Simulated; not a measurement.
# Rh3BTm, PBE: a self-consistent calculation at fixed positions

Program: an electronic-structure code (development build), plane waves with its own PAW datasets. The cell is strained, with displaced atoms. It was generated, and needn't be a real material.

## Input

Lengths are in Å, energies in eV and positions fractional. Keys for the starting density, mixing and convergence are left out.

```yaml
crystal:
  lattice:
    - [4.086596, 0.024909, 0.001588]
    - [0.024909, 4.077091, -0.008498]
    - [0.001588, -0.008498, 4.019987]
  atoms:
    - { symbol: Rh, position: [0.013581, 0.54345, 0.500886] }
    - { symbol: Rh, position: [0.49272, 0.972741, 0.501493] }
    - { symbol: Rh, position: [0.563626, 0.488404, 0.002208] }
    - { symbol: B, position: [0.52467, 0.503412, 0.486489] }
    - { symbol: Tm, position: [0.02166, 0.010759, 0.010483] }
kpoints:
  mp_grid: { grid: [5, 5, 5], shift: [0.0, 0.0, 0.5] }
magnetization:
  spin_polarized: true
scf:
  occupations: { method: fermi_dirac }
hamiltonian:
  pseudopotentials: { kind: paw }
  xc: pbe
basis:
  ecutwfc: 420
```

## Result

- Free energy: -32278.4474 eV per cell, -6455.6895 eV per atom (its zero depends on the PAW datasets)
- Energy extrapolated to zero smearing: -32278.3004 eV per cell
- Valence electrons: 77
- k-points at the start of the run: 63
- Spin: collinear
- Total spin moment of the cell: about 1.9 μB

Electrons near each atom are the smooth valence density's integral over a sphere (radii in Å: Rh 1.40, B 1.15, Tm 1.40). The spheres may overlap, only waves up to 11 Å⁻¹ are summed, and the values aren't ionic charges. The spin moments are the program's own, from other spheres that don't overlap.

| Atom | Electrons | Spin moment, μB |
|---|---|---|
| Rh 1 | 16.69 | 0.07 |
| Rh 2 | 16.70 | 0.06 |
| Rh 3 | 16.72 | 0.06 |
| B 4 | 3.83 | 0.00 |
| Tm 5 | 21.12 | 1.66 |

Long-wave Fourier components of the smooth valence density, as its integral over the cell times exp(-iG·r), in electrons:

| h k l | d, Å | Re | Im |
|---|---|---|---|
| 1 0 0 | 4.086 | 4.07 | 1.22 |
| 0 1 0 | 4.077 | 3.49 | 3.65 |
| 0 0 1 | 4.020 | 3.20 | -1.36 |
| 1 1 0 | 2.904 | 6.29 | -5.31 |
| 1 -1 0 | 2.869 | 5.31 | -6.53 |
| 0 1 -1 | 2.869 | 6.07 | -5.68 |
| 1 0 1 | 2.867 | 6.83 | 2.31 |
| 1 0 -1 | 2.865 | 6.93 | 3.87 |
| 0 1 1 | 2.856 | 5.85 | -7.05 |
| 1 1 -1 | 2.357 | 36.3 | -5.13 |
| 1 1 1 | 2.351 | 35.7 | -7.46 |
| 1 -1 1 | 2.339 | 35.9 | -5.24 |
| 1 -1 -1 | 2.331 | 36.0 | -2.88 |
| 2 0 0 | 2.043 | 30.3 | -8.78 |

This state isn't known to be the ground state. An open f shell has many self-consistent states, and a run often ends in a higher one.
